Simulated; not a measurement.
# HoZn, r2SCAN: a self-consistent calculation at fixed positions

Program: an electronic-structure code (development build), plane waves with its own PAW datasets. The cell is a known structure type with other elements put in, then strained and with its atoms displaced. It was generated, and needn't be a real material.

## Input

Lengths are in Å, energies in eV and positions fractional. Keys for the starting density, mixing and convergence are left out.

```yaml
crystal:
  lattice:
    - [3.374823, 0.005989, -0.003615]
    - [0.005989, 3.406183, 0.020122]
    - [-0.003615, 0.020122, 3.34042]
  atoms:
    - { symbol: Ho, position: [0.030149, 0.985227, 0.982295] }
    - { symbol: Zn, position: [0.498445, 0.53348, 0.509989] }
kpoints:
  mp_grid: { grid: [5, 5, 5], shift: [0.0, 0.5, 0.0] }
magnetization:
  spin_polarized: false
scf:
  occupations: { method: fermi_dirac }
  lower_state_search: standard
hamiltonian:
  pseudopotentials: { kind: paw }
  xc: r2scan
basis:
  ecutwfc: 500
```

## Result

- Free energy: -14654.1312 eV per cell, -7327.0656 eV per atom (its zero depends on the PAW datasets)
- Energy extrapolated to zero smearing: -14653.9707 eV per cell
- Valence electrons: 33
- k-points at the start of the run: 63
- Spin: not polarised

Electrons near each atom are the smooth valence density's integral over a sphere (radii in Å: Ho 1.40, Zn 1.40). The spheres may overlap, only waves up to 11 Å⁻¹ are summed, and the values aren't ionic charges.

| Atom | Electrons |
|---|---|
| Ho 1 | 19.08 |
| Zn 2 | 11.50 |

Long-wave Fourier components of the smooth valence density, as its integral over the cell times exp(-iG·r), in electrons:

| h k l | d, Å | Re | Im |
|---|---|---|---|
| 0 1 0 | 3.406 | 5.75 | 3.28 |
| 1 0 0 | 3.375 | 5.29 | -2.85 |
| 0 0 1 | 3.340 | 5.44 | 2.19 |
| 1 1 0 | 2.402 | 18.5 | -2.56 |
| 0 1 1 | 2.399 | 18.1 | 0.32 |
| 1 -1 0 | 2.393 | 18.0 | -1.55 |
| 1 0 -1 | 2.377 | 18.0 | -2.80 |
| 1 0 1 | 2.371 | 18.4 | -1.26 |
| 0 1 -1 | 2.371 | 18.4 | -1.27 |
| 1 1 1 | 1.956 | 3.27 | 1.75 |
| 1 -1 -1 | 1.954 | 2.60 | -5.27 |
| 1 1 -1 | 1.944 | 2.87 | -1.05 |
| 1 -1 1 | 1.936 | 2.93 | -2.51 |
| 0 2 0 | 1.703 | 12.4 | -0.86 |

This state isn't known to be the ground state.
